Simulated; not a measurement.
# Si2DyIr2, r2SCAN: a self-consistent calculation at fixed positions

Program: an electronic-structure code (development build), plane waves with its own PAW datasets. The cell matches entry 1541047 of the Crystallography Open Database, at 0.990 times its volume per atom.

## Input

Lengths are in Å, energies in eV and positions fractional. Keys for the starting density, mixing and convergence are left out.

```yaml
crystal:
  lattice:
    - [-2.01569971, 2.01569971, 4.93684475]
    - [2.01569971, -2.01569971, 4.93684475]
    - [2.01569971, 2.01569971, -4.93684475]
  atoms:
    - { symbol: Si, position: [0.375, 0.375, 0.0] }
    - { symbol: Si, position: [0.625, 0.625, 0.0] }
    - { symbol: Dy, position: [0.0, 0.0, 0.0] }
    - { symbol: Ir, position: [0.75, 0.25, 0.5] }
    - { symbol: Ir, position: [0.25, 0.75, 0.5] }
kpoints:
  mp_grid: { grid: [5, 5, 6], shift: [0.5, 0.5, 0.5] }
magnetization:
  spin_polarized: true
scf:
  occupations: { method: cold, width: 0.2198 }
hamiltonian:
  pseudopotentials: { kind: paw }
  xc: r2scan
basis:
  ecutwfc: 500
```

## Result

- Free energy: -35799.5142 eV per cell, -7159.9028 eV per atom (its zero depends on the PAW datasets)
- Energy extrapolated to zero smearing: -35799.5099 eV per cell
- Valence electrons: 62
- k-points at the start of the run: 45
- Spin: collinear
- Total spin moment of the cell: about 4.7 μB

Electrons near each atom are the smooth valence density's integral over a sphere (radii in Å: Si 1.40, Dy 1.40, Ir 1.40). The spheres may overlap, only waves up to 11 Å⁻¹ are summed, and the values aren't ionic charges. The spin moments are the program's own, from other spheres that don't overlap.

| Atom | Electrons | Spin moment, μB |
|---|---|---|
| Si 1 | 4.20 | -0.01 |
| Si 2 | 4.20 | -0.01 |
| Dy 3 | 17.81 | 4.76 |
| Ir 4 | 16.43 | 0.00 |
| Ir 5 | 16.43 | 0.00 |

Long-wave Fourier components of the smooth valence density, as its integral over the cell times exp(-iG·r), in electrons:

| h k l | d, Å | Re | Im |
|---|---|---|---|
| 1 1 -1 | 4.937 | -11.3 | 0.00 |
| 0 1 0 | 3.732 | 11.9 | 0.00 |
| 0 1 -1 | 3.732 | 11.9 | 0.00 |
| 1 0 0 | 3.732 | 11.9 | 0.00 |
| 1 0 -1 | 3.732 | 11.9 | 0.00 |
| 0 0 1 | 2.851 | -5.08 | 0.00 |
| 1 -1 0 | 2.851 | -5.08 | 0.00 |
| 1 2 -2 | 2.550 | 11.9 | 0.00 |
| 1 2 -1 | 2.550 | 11.9 | 0.00 |
| 2 1 -2 | 2.550 | 11.9 | 0.00 |
| 2 1 -1 | 2.550 | 11.9 | 0.00 |
| 0 2 -1 | 2.469 | 26.6 | 0.00 |
| 1 1 0 | 2.469 | 26.6 | 0.00 |
| 1 1 -2 | 2.469 | 26.6 | 0.00 |

This state isn't known to be the ground state. An open f shell has many self-consistent states, and a run often ends in a higher one.
